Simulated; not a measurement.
# Te4Pr2Se2, PBE: a self-consistent calculation at fixed positions

Program: an electronic-structure code (development build), plane waves with its own PAW datasets. The cell is strained, with displaced atoms. It was generated, and needn't be a real material.

## Input

Lengths are in Å, energies in eV and positions fractional. Keys for the starting density, mixing and convergence are left out.

```yaml
crystal:
  lattice:
    - [4.245108, -0.032261, -0.019459]
    - [2.217422, -12.522761, 0.08416]
    - [0.019455, 0.031921, -4.281661]
  atoms:
    - { symbol: Te, position: [0.563896, 0.866876, 0.737789] }
    - { symbol: Te, position: [0.434951, 0.14192, 0.244751] }
    - { symbol: Te, position: [0.948119, 0.136669, 0.720937] }
    - { symbol: Te, position: [0.0993, 0.849555, 0.264416] }
    - { symbol: Pr, position: [0.156294, 0.636694, 0.759619] }
    - { symbol: Pr, position: [0.812968, 0.360466, 0.293575] }
    - { symbol: Se, position: [0.309963, 0.401077, 0.740767] }
    - { symbol: Se, position: [0.722994, 0.586742, 0.227878] }
kpoints:
  mp_grid: { grid: [4, 2, 4], shift: [0.0, 0.0, 0.5] }
magnetization:
  spin_polarized: false
scf:
  occupations: { method: fermi_dirac }
  lower_state_search: "off"
hamiltonian:
  pseudopotentials: { kind: paw }
  xc: pbe
basis:
  ecutwfc: 420
```

## Result

- Free energy: -52734.5867 eV per cell, -6591.8233 eV per atom (its zero depends on the PAW datasets)
- Energy extrapolated to zero smearing: -52734.0985 eV per cell
- Valence electrons: 122
- k-points at the start of the run: 16
- Spin: not polarised

Electrons near each atom are the smooth valence density's integral over a sphere (radii in Å: Te 1.40, Pr 1.40, Se 1.40). The spheres may overlap, only waves up to 11 Å⁻¹ are summed, and the values aren't ionic charges.

| Atom | Electrons |
|---|---|
| Te 1 | 14.05 |
| Te 2 | 14.07 |
| Te 3 | 14.06 |
| Te 4 | 14.08 |
| Pr 5 | 10.37 |
| Pr 6 | 10.39 |
| Se 7 | 15.13 |
| Se 8 | 15.13 |

Long-wave Fourier components of the smooth valence density, as its integral over the cell times exp(-iG·r), in electrons:

| h k l | d, Å | Re | Im |
|---|---|---|---|
| 0 1 0 | 12.505 | -2.73 | -0.87 |
| 0 2 0 | 6.252 | -2.72 | 0.50 |
| 0 0 1 | 4.281 | -4.44 | 0.20 |
| 1 1 0 | 4.195 | -1.84 | -0.60 |
| 1 0 0 | 4.174 | -0.33 | -1.72 |
| 0 3 0 | 4.168 | -22.8 | -0.21 |
| 0 1 -1 | 4.069 | -4.91 | 1.84 |
| 0 1 1 | 4.032 | 0.58 | 4.48 |
| 1 2 0 | 3.806 | 5.41 | -2.19 |
| 1 -1 0 | 3.759 | 1.96 | -4.95 |
| 0 2 -1 | 3.558 | 10.7 | -6.11 |
| 0 2 1 | 3.508 | -7.85 | -3.05 |
| 1 3 0 | 3.261 | -13.1 | 0.41 |
| 1 -2 0 | 3.212 | -14.6 | 8.46 |

This state isn't known to be the ground state.
